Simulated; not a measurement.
# C4Rb4Pd2, PBE: a self-consistent calculation at fixed positions

Program: an electronic-structure code (development build), plane waves with its own PAW datasets. The cell is disordered. It was generated, and needn't be a real material.

## Input

Lengths are in Å, energies in eV and positions fractional. Keys for the starting density, mixing and convergence are left out.

```yaml
crystal:
  lattice:
    - [6.39504, -0.042851, 0.236391]
    - [-0.032626, 6.621412, 0.126966]
    - [-0.600628, -0.181721, 6.276662]
  atoms:
    - { symbol: C, position: [0.657225, 0.460022, 0.729247] }
    - { symbol: C, position: [0.604848, 0.547501, 0.435547] }
    - { symbol: C, position: [0.919526, 0.552039, 0.12538] }
    - { symbol: C, position: [0.786822, 0.340718, 0.314571] }
    - { symbol: Rb, position: [0.693006, 0.92371, 0.228094] }
    - { symbol: Rb, position: [0.915486, 0.115506, 0.743944] }
    - { symbol: Rb, position: [0.402456, 0.819102, 0.709] }
    - { symbol: Rb, position: [0.199749, 0.20141, 0.26358] }
    - { symbol: Pd, position: [0.978108, 0.582609, 0.534525] }
    - { symbol: Pd, position: [0.540084, 0.486249, 0.069167] }
kpoints:
  mp_grid: { grid: [3, 3, 3], shift: [0.5, 0.0, 0.0] }
magnetization:
  spin_polarized: false
scf:
  occupations: { method: fermi_dirac }
  lower_state_search: "off"
hamiltonian:
  pseudopotentials: { kind: paw }
  xc: pbe
basis:
  ecutwfc: 420
```

## Result

- Free energy: -28003.2069 eV per cell, -2800.3207 eV per atom (its zero depends on the PAW datasets)
- Energy extrapolated to zero smearing: -28003.1263 eV per cell
- Valence electrons: 88
- k-points at the start of the run: 14
- Spin: not polarised

Electrons near each atom are the smooth valence density's integral over a sphere (radii in Å: C 1.06, Rb 1.40, Pd 1.40). The spheres may overlap, only waves up to 11 Å⁻¹ are summed, and the values aren't ionic charges.

| Atom | Electrons |
|---|---|
| C 1 | 3.22 |
| C 2 | 3.31 |
| C 3 | 3.14 |
| C 4 | 3.33 |
| Rb 5 | 7.52 |
| Rb 6 | 7.48 |
| Rb 7 | 7.50 |
| Rb 8 | 7.49 |
| Pd 9 | 17.06 |
| Pd 10 | 17.14 |

Long-wave Fourier components of the smooth valence density, as its integral over the cell times exp(-iG·r), in electrons:

| h k l | d, Å | Re | Im |
|---|---|---|---|
| 0 1 0 | 6.622 | -25.9 | 3.23 |
| 1 0 0 | 6.388 | -0.40 | 16.2 |
| 0 0 1 | 6.297 | -5.49 | -7.20 |
| 1 -1 0 | 4.624 | 4.48 | -6.32 |
| 1 0 -1 | 4.621 | -25.9 | -5.26 |
| 0 1 -1 | 4.586 | 7.57 | -12.7 |
| 1 1 0 | 4.572 | 1.80 | -10.9 |
| 0 1 1 | 4.541 | -6.42 | -2.68 |
| 1 0 1 | 4.359 | -18.8 | 7.44 |
| 1 -1 -1 | 3.792 | 22.2 | 16.6 |
| 1 1 -1 | 3.788 | 15.8 | -9.51 |
| 1 -1 1 | 3.666 | 17.4 | -8.58 |
| 1 1 1 | 3.617 | 21.9 | 5.10 |
| 0 2 0 | 3.311 | 19.6 | -8.13 |

This state isn't known to be the ground state.
